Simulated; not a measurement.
# Re2Nb2O8, a composed functional: a self-consistent calculation at fixed positions

Program: an electronic-structure code (development build), plane waves with its own PAW datasets. The cell is a known structure type with other elements put in, at an estimated volume. It was generated, and needn't be a real material.

## Input

Lengths are in Å, energies in eV and positions fractional. Keys for the starting density, mixing and convergence are left out.

```yaml
crystal:
  lattice:
    - [0.0, 3.798268, 0.0]
    - [6.1985, -1.899134, 0.0]
    - [2.000633, 0.0, -6.306788]
  atoms:
    - { symbol: Re, position: [0.1947, 0.3894, 0.2012] }
    - { symbol: Re, position: [0.8053, 0.6106, 0.7988] }
    - { symbol: Nb, position: [0.1023, 0.2046, 0.7709] }
    - { symbol: Nb, position: [0.8977, 0.7954, 0.2291] }
    - { symbol: O, position: [0.262, 0.524, 0.854] }
    - { symbol: O, position: [0.738, 0.476, 0.146] }
    - { symbol: O, position: [0.362, 0.724, 0.201] }
    - { symbol: O, position: [0.638, 0.276, 0.799] }
    - { symbol: O, position: [0.058, 0.116, 0.131] }
    - { symbol: O, position: [0.942, 0.884, 0.869] }
    - { symbol: O, position: [0.135, 0.27, 0.489] }
    - { symbol: O, position: [0.865, 0.73, 0.511] }
kpoints:
  mp_grid: { grid: [5, 3, 3], shift: [0.5, 0.5, 0.0] }
magnetization:
  spin_polarized: false
scf:
  occupations: { method: fermi_dirac }
  lower_state_search: "off"
hamiltonian:
  pseudopotentials: { kind: paw }
  xc: { exchange: { slater: 0.23, rpw86: 0.77 }, correlation: vwn5 }
basis:
  ecutwfc: 420
```

## Result

- Free energy: -35656.6605 eV per cell, -2971.3884 eV per atom (its zero depends on the PAW datasets)
- Energy extrapolated to zero smearing: -35656.4887 eV per cell
- Valence electrons: 104
- k-points at the start of the run: 23
- Spin: not polarised

Electrons near each atom are the smooth valence density's integral over a sphere (radii in Å: Re 1.40, Nb 1.40, O 0.95). The spheres may overlap, only waves up to 11 Å⁻¹ are summed, and the values aren't ionic charges.

| Atom | Electrons |
|---|---|
| Re 1 | 14.56 |
| Re 2 | 14.56 |
| Nb 3 | 12.36 |
| Nb 4 | 12.36 |
| O 5 | 5.90 |
| O 6 | 5.90 |
| O 7 | 5.88 |
| O 8 | 5.88 |
| O 9 | 5.90 |
| O 10 | 5.90 |
| O 11 | 5.94 |
| O 12 | 5.94 |

Long-wave Fourier components of the smooth valence density, as its integral over the cell times exp(-iG·r), in electrons:

| h k l | d, Å | Re | Im |
|---|---|---|---|
| 0 0 1 | 6.307 | 17.2 | 0.00 |
| 0 1 0 | 5.908 | -19.1 | 0.00 |
| 0 1 1 | 5.160 | 2.52 | 0.00 |
| 0 1 -1 | 3.779 | -10.4 | 0.00 |
| 1 0 0 | 3.616 | 27.9 | 0.00 |
| 1 -1 0 | 3.616 | 27.9 | 0.00 |
| 1 0 1 | 3.270 | -8.82 | 0.00 |
| 1 -1 -1 | 3.270 | -8.82 | 0.00 |
| 0 1 2 | 3.215 | 5.18 | 0.00 |
| 0 0 2 | 3.153 | -29.1 | 0.00 |
| 0 2 1 | 3.053 | 27.3 | 0.00 |
| 1 0 -1 | 3.019 | 9.66 | 0.00 |
| 1 -1 1 | 3.019 | 9.66 | 0.00 |
| 0 2 0 | 2.954 | -15.9 | 0.00 |

This state isn't known to be the ground state.
